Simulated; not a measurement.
# Ba2WO6Fe, PBE +U: a self-consistent calculation at fixed positions

Program: an electronic-structure code (development build), plane waves with its own PAW datasets. The cell is strained, with displaced atoms. It was generated, and needn't be a real material.

## Input

Lengths are in Å, energies in eV and positions fractional. Keys for the starting density, mixing and convergence are left out.

```yaml
crystal:
  lattice:
    - [-0.000181, 3.972826, 4.038738]
    - [4.049863, -0.005319, 4.043876]
    - [4.144008, 4.072109, -0.099464]
  atoms:
    - { symbol: Ba, position: [0.241401, 0.284763, 0.255793], spin: 0.0 }
    - { symbol: Ba, position: [0.756481, 0.739215, 0.742418], spin: 0.0 }
    - { symbol: W, position: [0.977944, 0.031907, 0.989097], spin: 1.0 }
    - { symbol: O, position: [0.75864, 0.239477, 0.27895], spin: 0.0 }
    - { symbol: O, position: [0.22928, 0.803056, 0.206866], spin: 0.0 }
    - { symbol: O, position: [0.22203, 0.772502, 0.781631], spin: 0.0 }
    - { symbol: O, position: [0.751504, 0.228846, 0.777176], spin: 0.0 }
    - { symbol: O, position: [0.218059, 0.207697, 0.840952], spin: 0.0 }
    - { symbol: O, position: [0.732819, 0.777315, 0.228741], spin: 0.0 }
    - { symbol: Fe, position: [0.49795, 0.509618, 0.490474], spin: -4.0 }
kpoints:
  mp_grid: { grid: [4, 4, 4], shift: [0.5, 0.0, 0.5] }
magnetization:
  spin_polarized: true
scf:
  occupations: { method: fermi_dirac }
hamiltonian:
  pseudopotentials: { kind: paw }
  xc: pbe
  hubbard:
    projectors: all-electron-ortho-atomic
    sites:
      - { species: Fe, l: d, u_eff: 2.23 }
      - { species: W, l: d, u_eff: 3.97 }
basis:
  ecutwfc: 420
```

## Result

- Free energy: -30170.2785 eV per cell, -3017.0278 eV per atom (its zero depends on the PAW datasets)
- Energy extrapolated to zero smearing: -30170.2780 eV per cell
- Valence electrons: 86
- k-points at the start of the run: 32
- Spin: collinear
- Total spin moment of the cell: about -4.0 μB

Electrons near each atom are the smooth valence density's integral over a sphere (radii in Å: Ba 1.40, W 1.40, O 0.95, Fe 1.40). The spheres may overlap, only waves up to 11 Å⁻¹ are summed, and the values aren't ionic charges. The spin moments are the program's own, from other spheres that don't overlap.

| Atom | Electrons | Spin moment, μB |
|---|---|---|
| Ba 1 | 7.42 | 0.00 |
| Ba 2 | 7.41 | 0.00 |
| W 3 | 14.08 | -0.02 |
| O 4 | 5.72 | -0.07 |
| O 5 | 5.77 | -0.04 |
| O 6 | 5.74 | -0.03 |
| O 7 | 5.85 | -0.03 |
| O 8 | 5.88 | -0.02 |
| O 9 | 5.71 | -0.05 |
| Fe 10 | 15.37 | -3.28 |

Long-wave Fourier components of the smooth valence density, as its integral over the cell times exp(-iG·r), in electrons:

| h k l | d, Å | Re | Im |
|---|---|---|---|
| 0 0 1 | 4.813 | 2.28 | -1.03 |
| 0 1 0 | 4.668 | 0.65 | -1.10 |
| 1 1 1 | 4.660 | -2.07 | -0.19 |
| 1 0 0 | 4.658 | -0.43 | 1.42 |
| 0 1 1 | 4.095 | 22.2 | -0.41 |
| 1 1 0 | 4.089 | 22.4 | -2.64 |
| 1 0 1 | 4.023 | 21.5 | -0.38 |
| 1 0 -1 | 2.927 | 17.2 | -5.19 |
| 0 1 -1 | 2.905 | 17.7 | -3.09 |
| 1 1 2 | 2.903 | 15.2 | 1.71 |
| 1 2 1 | 2.862 | 14.9 | -1.88 |
| 1 -1 0 | 2.838 | 15.1 | 2.26 |
| 2 1 1 | 2.832 | 14.9 | -1.86 |
| 0 1 2 | 2.502 | 0.75 | -2.03 |

This state isn't known to be the ground state.
